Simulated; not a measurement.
# Au4Se8Na4, r2SCAN: a self-consistent calculation at fixed positions

Program: an electronic-structure code (development build), plane waves with its own PAW datasets. The cell is a slab in vacuum. It was generated, and needn't be a real material.

## Input

Lengths are in Å, energies in eV and positions fractional. Keys for the starting density, mixing and convergence are left out.

```yaml
crystal:
  lattice:
    - [8.590893, 0.0, 0.0]
    - [-0.000293, 6.897934, 0.0]
    - [0.0, 0.0, 22.79439871]
  atoms:
    - { symbol: Au, position: [0.623606, 0.867041, 0.52594294] }
    - { symbol: Au, position: [0.121143, 0.454086, 0.38999485] }
    - { symbol: Au, position: [0.380004, 0.953811, 0.39640682] }
    - { symbol: Au, position: [0.88032, 0.344641, 0.52211761] }
    - { symbol: Se, position: [0.839031, 0.068391, 0.58442946] }
    - { symbol: Se, position: [0.317516, 0.994497, 0.6260943] }
    - { symbol: Se, position: [0.15528, 0.495893, 0.62710137] }
    - { symbol: Se, position: [0.690279, 0.540354, 0.57997634] }
    - { symbol: Na, position: [0.372262, 0.316388, 0.54303656] }
    - { symbol: Na, position: [0.861425, 0.975386, 0.37289863] }
    - { symbol: Na, position: [0.646553, 0.501515, 0.37431296] }
    - { symbol: Na, position: [0.133278, 0.833941, 0.54874007] }
    - { symbol: Se, position: [0.564784, 0.144744, 0.44730514] }
    - { symbol: Se, position: [0.084603, 0.186896, 0.46573177] }
    - { symbol: Se, position: [0.435199, 0.676198, 0.46627564] }
    - { symbol: Se, position: [0.918373, 0.627684, 0.44464303] }
kpoints:
  mp_grid: { grid: [2, 3, 1], shift: [0.5, 0.0, 0.0] }
magnetization:
  spin_polarized: false
scf:
  occupations: { method: fermi_dirac, width: 0.0318 }
  lower_state_search: "off"
hamiltonian:
  pseudopotentials: { kind: paw }
  xc: r2scan
efield:
  axis: 3
  dipole_correction: true
  amplitude: -0.154
basis:
  ecutwfc: 500
```

## Result

- Free energy: -102432.4630 eV per cell, -6402.0289 eV per atom (its zero depends on the PAW datasets)
- Energy extrapolated to zero smearing: -102432.4292 eV per cell
- Valence electrons: 240
- k-points at the start of the run: 3
- Spin: not polarised

Electrons near each atom are the smooth valence density's integral over a sphere (radii in Å: Au 1.40, Se 1.40, Na 1.40). The spheres may overlap, only waves up to 11 Å⁻¹ are summed, and the values aren't ionic charges.

| Atom | Electrons |
|---|---|
| Au 1 | 17.77 |
| Au 2 | 17.78 |
| Au 3 | 17.82 |
| Au 4 | 17.94 |
| Se 5 | 14.90 |
| Se 6 | 14.66 |
| Se 7 | 14.61 |
| Se 8 | 14.84 |
| Na 9 | 8.23 |
| Na 10 | 8.12 |
| Na 11 | 8.17 |
| Na 12 | 8.29 |
| Se 13 | 15.03 |
| Se 14 | 15.03 |
| Se 15 | 14.98 |
| Se 16 | 15.00 |

Long-wave Fourier components of the smooth valence density, as the integral over the cell of the density times exp(-iG·r), in electrons:

| h k l | d, Å | Re | Im |
|---|---|---|---|
| 0 0 1 | 22.794 | -207 | -4.00 |
| 0 0 2 | 11.397 | 125 | 7.29 |
| 1 0 0 | 8.591 | 3.52 | 0.89 |
| 1 0 1 | 8.039 | -0.87 | -4.15 |
| 1 0 -1 | 8.039 | -2.93 | -9.01 |
| 0 0 3 | 7.598 | -33.8 | -8.60 |
| 0 1 0 | 6.898 | -0.36 | -4.30 |
| 1 0 2 | 6.860 | 2.93 | 15.1 |
| 1 0 -2 | 6.860 | -6.63 | 23.2 |
| 0 1 1 | 6.602 | 1.47 | 6.28 |
| 0 1 -1 | 6.602 | -1.53 | 2.24 |
| 0 1 2 | 5.901 | -1.46 | -7.17 |
| 0 1 -2 | 5.901 | 3.15 | -1.04 |
| 0 0 4 | 5.699 | -29.2 | 6.76 |

This state isn't known to be the ground state.
